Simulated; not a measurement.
# Ir4Sr2, PBE: a self-consistent calculation at fixed positions

Program: an electronic-structure code (development build), plane waves with its own PAW datasets. The cell is a known structure type with other elements put in, then strained and with its atoms displaced. It was generated, and needn't be a real material.

## Input

Lengths are in Å, energies in eV and positions fractional. Keys for the starting density, mixing and convergence are left out.

```yaml
crystal:
  lattice:
    - [-0.031342, 3.81098, 3.799236]
    - [3.790206, -0.013156, 3.781051]
    - [3.803715, 3.806304, -0.026665]
  atoms:
    - { symbol: Ir, position: [0.628171, 0.621459, 0.612227] }
    - { symbol: Ir, position: [0.134881, 0.622439, 0.62157] }
    - { symbol: Ir, position: [0.61152, 0.623308, 0.129905] }
    - { symbol: Ir, position: [0.614526, 0.133725, 0.614173] }
    - { symbol: Sr, position: [0.005995, 0.002119, 0.990592] }
    - { symbol: Sr, position: [0.252796, 0.261838, 0.244654] }
kpoints:
  mp_grid: { grid: [4, 4, 4], shift: [0.5, 0.5, 0.5] }
magnetization:
  spin_polarized: false
scf:
  occupations: { method: fermi_dirac }
  lower_state_search: "off"
hamiltonian:
  pseudopotentials: { kind: paw }
  xc: pbe
basis:
  ecutwfc: 420
```

## Result

- Free energy: -54831.0266 eV per cell, -9138.5044 eV per atom (its zero depends on the PAW datasets)
- Energy extrapolated to zero smearing: -54830.9306 eV per cell
- Valence electrons: 88
- k-points at the start of the run: 32
- Spin: not polarised

Electrons near each atom are the smooth valence density's integral over a sphere (radii in Å: Ir 1.40, Sr 1.40). The spheres may overlap, only waves up to 11 Å⁻¹ are summed, and the values aren't ionic charges.

| Atom | Electrons |
|---|---|
| Ir 1 | 16.09 |
| Ir 2 | 16.09 |
| Ir 3 | 16.09 |
| Ir 4 | 16.09 |
| Sr 5 | 8.27 |
| Sr 6 | 8.29 |

Long-wave Fourier components of the smooth valence density, as its integral over the cell times exp(-iG·r), in electrons:

| h k l | d, Å | Re | Im |
|---|---|---|---|
| 1 0 0 | 4.421 | -13.7 | 9.76 |
| 0 0 1 | 4.414 | -13.4 | 10.3 |
| 0 1 0 | 4.393 | -13.3 | 10.8 |
| 1 1 1 | 4.372 | -11.0 | -12.1 |
| 1 0 1 | 3.815 | 2.19 | 0.14 |
| 0 1 1 | 3.812 | 1.78 | 0.59 |
| 1 1 0 | 3.803 | 1.62 | 0.29 |
| 1 0 -1 | 2.708 | 7.94 | -1.78 |
| 1 -1 0 | 2.703 | 7.94 | 0.04 |
| 0 1 -1 | 2.697 | 7.89 | -0.56 |
| 2 1 1 | 2.691 | 7.67 | 2.38 |
| 1 1 2 | 2.690 | 7.84 | -0.30 |
| 1 2 1 | 2.677 | 7.76 | -1.09 |
| 1 -1 -1 | 2.308 | 12.4 | 14.0 |

This state isn't known to be the ground state.
